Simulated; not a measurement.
# Tb2As2Ag2, a composed functional: a self-consistent calculation at fixed positions

Program: an electronic-structure code (development build), plane waves with its own PAW datasets. The cell is a known structure type with other elements put in, at an estimated volume. It was generated, and needn't be a real material.

## Input

Lengths are in Å, energies in eV and positions fractional. Keys for the starting density, mixing and convergence are left out.

```yaml
crystal:
  lattice:
    - [2.198163, 3.807329, 0.0]
    - [-2.198163, 3.807329, 0.0]
    - [0.0, 0.0, 7.892164]
  atoms:
    - { symbol: Tb, position: [0.0, 0.0, 0.0] }
    - { symbol: Tb, position: [0.0, 0.0, 0.5] }
    - { symbol: As, position: [0.3333, 0.3334, 0.25] }
    - { symbol: As, position: [0.6666, 0.6667, 0.75] }
    - { symbol: Ag, position: [0.3333, 0.3334, 0.75] }
    - { symbol: Ag, position: [0.6666, 0.6667, 0.25] }
kpoints:
  mp_grid: { grid: [5, 5, 3], shift: [0.0, 0.0, 0.5] }
magnetization:
  spin_polarized: false
scf:
  occupations: { method: gaussian, width: 0.1337 }
  lower_state_search: "off"
hamiltonian:
  pseudopotentials: { kind: paw }
  xc: { exchange: slater, correlation: pbe }
basis:
  ecutwfc: 420
```

## Result

- Free energy: -43595.7981 eV per cell, -7265.9664 eV per atom (its zero depends on the PAW datasets)
- Energy extrapolated to zero smearing: -43595.3722 eV per cell
- Valence electrons: 106
- k-points at the start of the run: 18
- Spin: not polarised

Electrons near each atom are the smooth valence density's integral over a sphere (radii in Å: Tb 1.40, As 1.40, Ag 1.40). The spheres may overlap, only waves up to 11 Å⁻¹ are summed, and the values aren't ionic charges.

| Atom | Electrons |
|---|---|
| Tb 1 | 16.81 |
| Tb 2 | 16.81 |
| As 3 | 14.17 |
| As 4 | 14.17 |
| Ag 5 | 18.26 |
| Ag 6 | 18.26 |

Long-wave Fourier components of the smooth valence density, as its integral over the cell times exp(-iG·r), in electrons:

| h k l | d, Å | Re | Im |
|---|---|---|---|
| 0 0 2 | 3.946 | -25.2 | 0.00 |
| 1 0 0 | 3.807 | 1.10 | -0.01 |
| 0 1 0 | 3.807 | 1.10 | 0.01 |
| 1 1 0 | 3.807 | 1.11 | 0.00 |
| 1 0 1 | 3.429 | 4.89 | 0.00 |
| 1 0 -1 | 3.429 | -4.89 | 0.00 |
| 0 1 1 | 3.429 | 4.89 | 0.00 |
| 0 1 -1 | 3.429 | -4.89 | 0.00 |
| 1 1 1 | 3.429 | -4.89 | 0.00 |
| 1 1 -1 | 3.429 | 4.89 | 0.00 |
| 1 0 2 | 2.740 | 42.7 | 0.01 |
| 1 0 -2 | 2.740 | 42.7 | 0.01 |
| 0 1 2 | 2.740 | 42.7 | -0.01 |
| 0 1 -2 | 2.740 | 42.7 | -0.01 |

This state isn't known to be the ground state.
